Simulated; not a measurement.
# Br2Li2O4H8, r2SCAN: a self-consistent calculation at fixed positions

Program: an electronic-structure code (development build), plane waves with its own PAW datasets. The cell is strained, with displaced atoms. It was generated, and needn't be a real material.

## Input

Lengths are in Å, energies in eV and positions fractional. Keys for the starting density, mixing and convergence are left out.

```yaml
crystal:
  lattice:
    - [5.330491, -0.008054, 0.007228]
    - [2.652302, 5.858821, -0.009878]
    - [0.895447, 2.718758, 5.786282]
  atoms:
    - { symbol: Br, position: [0.250732, 0.120055, 0.242105] }
    - { symbol: Br, position: [0.735864, 0.880984, 0.773439] }
    - { symbol: Li, position: [0.310284, 0.398377, 0.466993] }
    - { symbol: Li, position: [0.708273, 0.600269, 0.525167] }
    - { symbol: O, position: [0.970903, 0.705481, 0.299131] }
    - { symbol: O, position: [0.038815, 0.271886, 0.715195] }
    - { symbol: O, position: [0.615821, 0.497379, 0.282872] }
    - { symbol: O, position: [0.421688, 0.506582, 0.687851] }
    - { symbol: H, position: [0.960648, 0.863011, 0.322147] }
    - { symbol: H, position: [0.028441, 0.127709, 0.706601] }
    - { symbol: H, position: [0.821799, 0.377164, 0.299625] }
    - { symbol: H, position: [0.196405, 0.627758, 0.700223] }
    - { symbol: H, position: [0.578962, 0.628623, 0.128586] }
    - { symbol: H, position: [0.405872, 0.38433, 0.85295] }
    - { symbol: H, position: [0.948762, 0.779353, 0.125711] }
    - { symbol: H, position: [0.04557, 0.211517, 0.874375] }
kpoints:
  mp_grid: { grid: [4, 4, 3], shift: [0.5, 0.5, 0.5] }
magnetization:
  spin_polarized: false
scf:
  occupations: { method: fermi_dirac }
  lower_state_search: "off"
hamiltonian:
  pseudopotentials: { kind: paw }
  xc: r2scan
basis:
  ecutwfc: 500
```

## Result

- Free energy: -8406.0634 eV per cell, -525.3790 eV per atom (its zero depends on the PAW datasets)
- Energy extrapolated to zero smearing: -8406.0634 eV per cell
- Valence electrons: 52
- k-points at the start of the run: 24
- Spin: not polarised

Electrons near each atom are the smooth valence density's integral over a sphere (radii in Å: Br 1.40, Li 1.40, O 0.95, H 0.66). The spheres may overlap, only waves up to 11 Å⁻¹ are summed, and the values aren't ionic charges.

| Atom | Electrons |
|---|---|
| Br 1 | 6.11 |
| Br 2 | 6.10 |
| Li 3 | 3.12 |
| Li 4 | 3.36 |
| O 5 | 5.94 |
| O 6 | 6.07 |
| O 7 | 6.00 |
| O 8 | 5.86 |
| H 9 | 0.82 |
| H 10 | 1.02 |
| H 11 | 0.88 |
| H 12 | 0.70 |
| H 13 | 1.06 |
| H 14 | 0.91 |
| H 15 | 0.94 |
| H 16 | 1.17 |

Long-wave Fourier components of the smooth valence density, as its integral over the cell times exp(-iG·r), in electrons:

| h k l | d, Å | Re | Im |
|---|---|---|---|
| 0 0 1 | 5.791 | -8.92 | -0.27 |
| 0 1 0 | 5.311 | -10.2 | 0.01 |
| 0 1 1 | 5.148 | 12.1 | 0.97 |
| 1 0 0 | 4.853 | 1.80 | 0.79 |
| 1 1 0 | 4.594 | -2.49 | -1.59 |
| 1 1 1 | 4.333 | -3.23 | 0.32 |
| 1 0 -1 | 3.816 | -0.01 | 1.16 |
| 1 0 1 | 3.631 | 1.75 | -0.10 |
| 0 1 -1 | 3.283 | 1.48 | -1.25 |
| 0 1 2 | 3.168 | -0.86 | 2.06 |
| 1 1 -1 | 3.144 | -0.40 | -1.16 |
| 1 2 1 | 3.138 | 1.39 | -0.56 |
| 1 -1 -1 | 3.055 | 15.7 | -0.34 |
| 1 -1 0 | 3.037 | 15.6 | -0.69 |

This state isn't known to be the ground state.
